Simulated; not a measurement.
# Ti2Te2, r2SCAN: a self-consistent calculation at fixed positions

Program: an electronic-structure code (development build), plane waves with its own PAW datasets. The cell is a known structure type with other elements put in, at an estimated volume. It was generated, and needn't be a real material.

## Input

Lengths are in Å, energies in eV and positions fractional. Keys for the starting density, mixing and convergence are left out.

```yaml
crystal:
  lattice:
    - [3.20713031, 3.20713031, 0.0]
    - [-3.20713031, 3.20713031, 0.0]
    - [0.0, 0.0, 6.41426061]
  atoms:
    - { symbol: Ti, position: [0.0, 0.0, 0.0], spin: 2.0 }
    - { symbol: Ti, position: [0.5, 0.5, 0.5], spin: 2.0 }
    - { symbol: Te, position: [0.5, 0.0, 0.25] }
    - { symbol: Te, position: [0.0, 0.5, 0.75] }
kpoints:
  mp_grid: { grid: [4, 4, 3], shift: [0.0, 0.0, 0.5] }
magnetization:
  spin_polarized: true
scf:
  occupations: { method: fermi_dirac }
hamiltonian:
  pseudopotentials: { kind: paw }
  xc: r2scan
basis:
  ecutwfc: 500
```

## Result

- Free energy: -19000.1432 eV per cell, -4750.0358 eV per atom (its zero depends on the PAW datasets)
- Energy extrapolated to zero smearing: -19000.0882 eV per cell
- Valence electrons: 56
- k-points at the start of the run: 12
- Spin: collinear
- Total spin moment of the cell: about 4.0 μB

Electrons near each atom are the smooth valence density's integral over a sphere (radii in Å: Ti 1.40, Te 1.40). The spheres may overlap, only waves up to 11 Å⁻¹ are summed, and the values aren't ionic charges. The spin moments are the program's own, from other spheres that don't overlap.

| Atom | Electrons | Spin moment, μB |
|---|---|---|
| Ti 1 | 10.70 | 1.62 |
| Ti 2 | 10.70 | 1.62 |
| Te 3 | 14.31 | -0.06 |
| Te 4 | 14.31 | -0.06 |

Long-wave Fourier components of the smooth valence density, as its integral over the cell times exp(-iG·r), in electrons:

| h k l | d, Å | Re | Im |
|---|---|---|---|
| 0 1 1 | 3.703 | 16.7 | -22.3 |
| 0 1 -1 | 3.703 | 16.7 | 22.3 |
| 1 0 1 | 3.703 | 16.7 | 22.3 |
| 1 0 -1 | 3.703 | 16.7 | -22.3 |
| 1 1 0 | 3.207 | -4.49 | 0.00 |
| 1 -1 0 | 3.207 | -4.49 | 0.00 |
| 0 0 2 | 3.207 | -4.49 | 0.00 |
| 0 2 0 | 2.268 | 25.4 | 0.00 |
| 2 0 0 | 2.268 | 25.4 | 0.00 |
| 1 1 2 | 2.268 | 25.4 | 0.00 |
| 1 1 -2 | 2.268 | 25.4 | 0.00 |
| 1 -1 2 | 2.268 | 25.4 | 0.00 |
| 1 -1 -2 | 2.268 | 25.4 | 0.00 |
| 1 2 1 | 1.934 | 9.42 | 11.2 |

This state isn't known to be the ground state.
